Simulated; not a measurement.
# F4Cu4O4H4, a composed functional: a self-consistent calculation at fixed positions

Program: an electronic-structure code (development build), plane waves with its own PAW datasets. The cell is strained, with displaced atoms. It was generated, and needn't be a real material.

## Input

Lengths are in Å, energies in eV and positions fractional. Keys for the starting density, mixing and convergence are left out.

```yaml
crystal:
  lattice:
    - [5.305447, 0.008899, -0.037887]
    - [0.010704, 6.2825, 0.021792]
    - [-2.009473, 0.01266, 4.728101]
  atoms:
    - { symbol: F, position: [0.379936, 0.38161, 0.744919] }
    - { symbol: F, position: [0.126638, 0.88261, 0.255352] }
    - { symbol: F, position: [0.626937, 0.615724, 0.261073] }
    - { symbol: F, position: [0.868758, 0.104266, 0.740736] }
    - { symbol: Cu, position: [0.252127, 0.115381, 0.983159], spin: 1.0 }
    - { symbol: Cu, position: [0.244114, 0.625986, 0.01153], spin: -1.0 }
    - { symbol: Cu, position: [0.743036, 0.879664, 0.00575], spin: 1.0 }
    - { symbol: Cu, position: [0.764864, 0.368266, 0.992294], spin: -1.0 }
    - { symbol: O, position: [0.161599, 0.362283, 0.178039] }
    - { symbol: O, position: [0.342683, 0.870477, 0.829693] }
    - { symbol: O, position: [0.830531, 0.637339, 0.815032] }
    - { symbol: O, position: [0.653441, 0.139021, 0.171145] }
    - { symbol: H, position: [0.214769, 0.371797, 0.3808] }
    - { symbol: H, position: [0.293662, 0.86811, 0.60107] }
    - { symbol: H, position: [0.796529, 0.629483, 0.620095] }
    - { symbol: H, position: [0.713859, 0.130922, 0.384764] }
kpoints:
  mp_grid: { grid: [4, 3, 4], shift: [0.5, 0.5, 0.5] }
magnetization:
  spin_polarized: true
scf:
  occupations: { method: fermi_dirac }
hamiltonian:
  pseudopotentials: { kind: paw }
  xc:
    exchange: { pbe: { weight: 1.0, kappa: 1.097, mu: 0.1502 } }
    correlation: { pbe: 1.0 }
basis:
  ecutwfc: 420
```

## Result

- Free energy: -31904.3417 eV per cell, -1994.0214 eV per atom (its zero depends on the PAW datasets)
- Energy extrapolated to zero smearing: -31904.3176 eV per cell
- Valence electrons: 132
- k-points at the start of the run: 24
- Spin: collinear
- Total spin moment of the cell: about 0.0 μB

Electrons near each atom are the smooth valence density's integral over a sphere (radii in Å: F 0.96, Cu 1.40, O 0.95, H 0.66). The spheres may overlap, only waves up to 11 Å⁻¹ are summed, and the values aren't ionic charges. The spin moments are the program's own, from other spheres that don't overlap.

| Atom | Electrons | Spin moment, μB |
|---|---|---|
| F 1 | 6.68 | -0.06 |
| F 2 | 6.69 | 0.05 |
| F 3 | 6.68 | -0.06 |
| F 4 | 6.70 | 0.05 |
| Cu 5 | 19.07 | 0.59 |
| Cu 6 | 18.87 | -0.59 |
| Cu 7 | 18.98 | 0.60 |
| Cu 8 | 19.01 | -0.59 |
| O 9 | 5.87 | -0.04 |
| O 10 | 5.79 | 0.06 |
| O 11 | 5.88 | -0.04 |
| O 12 | 5.84 | 0.05 |
| H 13 | 1.05 | 0.00 |
| H 14 | 0.77 | 0.00 |
| H 15 | 1.11 | 0.00 |
| H 16 | 0.93 | 0.00 |

Long-wave Fourier components of the smooth valence density, as its integral over the cell times exp(-iG·r), in electrons:

| h k l | d, Å | Re | Im |
|---|---|---|---|
| 0 1 0 | 6.282 | 2.15 | 0.08 |
| 1 0 0 | 4.868 | 0.32 | 0.33 |
| 0 0 1 | 4.713 | 72.8 | 0.80 |
| 1 0 -1 | 4.363 | 1.29 | -0.08 |
| 1 1 0 | 3.859 | 4.37 | -0.49 |
| 1 -1 0 | 3.837 | 2.29 | 0.39 |
| 0 1 1 | 3.783 | 5.94 | 1.25 |
| 0 1 -1 | 3.758 | -2.04 | -1.89 |
| 1 -1 -1 | 3.585 | -8.33 | -0.54 |
| 1 1 -1 | 3.581 | -4.42 | 0.38 |
| 0 2 0 | 3.141 | 1.67 | 0.24 |
| 1 0 1 | 2.864 | 0.11 | -0.62 |
| 1 2 0 | 2.646 | -24.4 | -0.91 |
| 1 -2 0 | 2.632 | 24.8 | -2.03 |

This state isn't known to be the ground state.
